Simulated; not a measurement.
# Si4Pr2, r2SCAN: a self-consistent calculation at fixed positions

Program: an electronic-structure code (development build), plane waves with its own PAW datasets. The cell is a known structure type with other elements put in, at an estimated volume. It was generated, and needn't be a real material.

## Input

Lengths are in Å, energies in eV and positions fractional. Keys for the starting density, mixing and convergence are left out.

```yaml
crystal:
  lattice:
    - [0.0, 3.90808852, 3.90808852]
    - [3.90808852, 0.0, 3.90808852]
    - [3.90808852, 3.90808852, 0.0]
  atoms:
    - { symbol: Si, position: [0.625, 0.625, 0.625] }
    - { symbol: Si, position: [0.125, 0.625, 0.625] }
    - { symbol: Si, position: [0.625, 0.625, 0.125] }
    - { symbol: Si, position: [0.625, 0.125, 0.625] }
    - { symbol: Pr, position: [0.0, 0.0, 0.0] }
    - { symbol: Pr, position: [0.25, 0.25, 0.25] }
kpoints:
  mp_grid: { grid: [4, 4, 4], shift: [0.0, 0.0, 0.0] }
magnetization:
  spin_polarized: false
scf:
  occupations: { method: tetrahedron }
  lower_state_search: standard
hamiltonian:
  pseudopotentials: { kind: paw }
  xc: r2scan
basis:
  ecutwfc: 500
```

## Result

- Free energy: -16453.3120 eV per cell, -2742.2187 eV per atom (its zero depends on the PAW datasets)
- Valence electrons: 42
- k-points at the start of the run: 8
- Spin: not polarised

Electrons near each atom are the smooth valence density's integral over a sphere (radii in Å: Si 1.40, Pr 1.40). The spheres may overlap, only waves up to 11 Å⁻¹ are summed, and the values aren't ionic charges.

| Atom | Electrons |
|---|---|
| Si 1 | 3.24 |
| Si 2 | 3.24 |
| Si 3 | 3.24 |
| Si 4 | 3.24 |
| Pr 5 | 10.51 |
| Pr 6 | 10.51 |

Long-wave Fourier components of the smooth valence density, as its integral over the cell times exp(-iG·r), in electrons:

| h k l | d, Å | Re | Im |
|---|---|---|---|
| 0 1 0 | 4.513 | 5.39 | -5.39 |
| 1 0 0 | 4.513 | 5.39 | -5.39 |
| 0 0 1 | 4.513 | 5.39 | -5.39 |
| 1 1 1 | 4.513 | 5.39 | 5.39 |
| 1 -1 0 | 2.763 | 9.66 | 0.00 |
| 0 1 -1 | 2.763 | 9.66 | 0.00 |
| 1 0 -1 | 2.763 | 9.66 | 0.00 |
| 1 2 1 | 2.763 | 9.66 | 0.00 |
| 2 1 1 | 2.763 | 9.66 | 0.00 |
| 1 1 2 | 2.763 | 9.66 | 0.00 |
| 0 2 1 | 2.357 | 4.17 | 4.17 |
| 1 2 0 | 2.357 | 4.17 | 4.17 |
| 1 -1 1 | 2.357 | 4.17 | -4.17 |
| 1 -1 -1 | 2.357 | 4.17 | 4.17 |

This state isn't known to be the ground state.
